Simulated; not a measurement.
# Y2S2, r2SCAN: a self-consistent calculation at fixed positions

Program: an electronic-structure code (development build), plane waves with its own PAW datasets. The cell is strained, with displaced atoms. It was generated, and needn't be a real material.

## Input

Lengths are in Å, energies in eV and positions fractional. Keys for the starting density, mixing and convergence are left out.

```yaml
crystal:
  lattice:
    - [-2.761972, 0.091013, 2.774857]
    - [2.73531, 0.026898, 2.748195]
    - [-0.064115, 5.535029, 0.11791]
  atoms:
    - { symbol: "Y", position: [0.00181, 0.989501, 0.493437] }
    - { symbol: "Y", position: [0.52973, 0.454872, 0.02897] }
    - { symbol: S, position: [0.992229, 0.988323, 0.991364] }
    - { symbol: S, position: [0.491956, 0.471329, 0.47843] }
kpoints:
  mp_grid: { grid: [5, 5, 3], shift: [0.0, 0.5, 0.5] }
magnetization:
  spin_polarized: false
scf:
  occupations: { method: gaussian, width: 0.0159 }
  lower_state_search: "off"
hamiltonian:
  pseudopotentials: { kind: paw }
  xc: r2scan
basis:
  ecutwfc: 500
```

## Result

- Free energy: -9539.7711 eV per cell, -2384.9428 eV per atom (its zero depends on the PAW datasets)
- Energy extrapolated to zero smearing: -9539.7710 eV per cell
- Valence electrons: 34
- k-points at the start of the run: 38
- Spin: not polarised

Electrons near each atom are the smooth valence density's integral over a sphere (radii in Å: Y 1.40, S 1.32). The spheres may overlap, only waves up to 11 Å⁻¹ are summed, and the values aren't ionic charges.

| Atom | Electrons |
|---|---|
| Y 1 | 8.96 |
| Y 2 | 9.03 |
| S 3 | 5.57 |
| S 4 | 5.60 |

Long-wave Fourier components of the smooth valence density, as its integral over the cell times exp(-iG·r), in electrons:

| h k l | d, Å | Re | Im |
|---|---|---|---|
| 0 0 1 | 5.530 | -0.10 | -2.30 |
| 1 0 0 | 3.912 | 0.10 | 1.20 |
| 0 1 0 | 3.877 | 0.30 | -1.88 |
| 1 0 1 | 3.266 | -5.07 | 2.85 |
| 0 1 1 | 3.195 | -5.45 | 0.14 |
| 0 1 -1 | 3.155 | -4.70 | -2.48 |
| 1 0 -1 | 3.126 | -5.25 | 0.05 |
| 0 0 2 | 2.765 | 13.6 | -0.45 |
| 1 1 0 | 2.760 | 14.0 | 1.51 |
| 1 -1 0 | 2.748 | 13.4 | -2.86 |
| 1 1 1 | 2.512 | 0.11 | -1.13 |
| 1 -1 1 | 2.484 | -0.84 | -2.33 |
| 1 -1 -1 | 2.439 | -0.08 | -0.30 |
| 1 1 -1 | 2.428 | -0.14 | 1.03 |

This state isn't known to be the ground state.
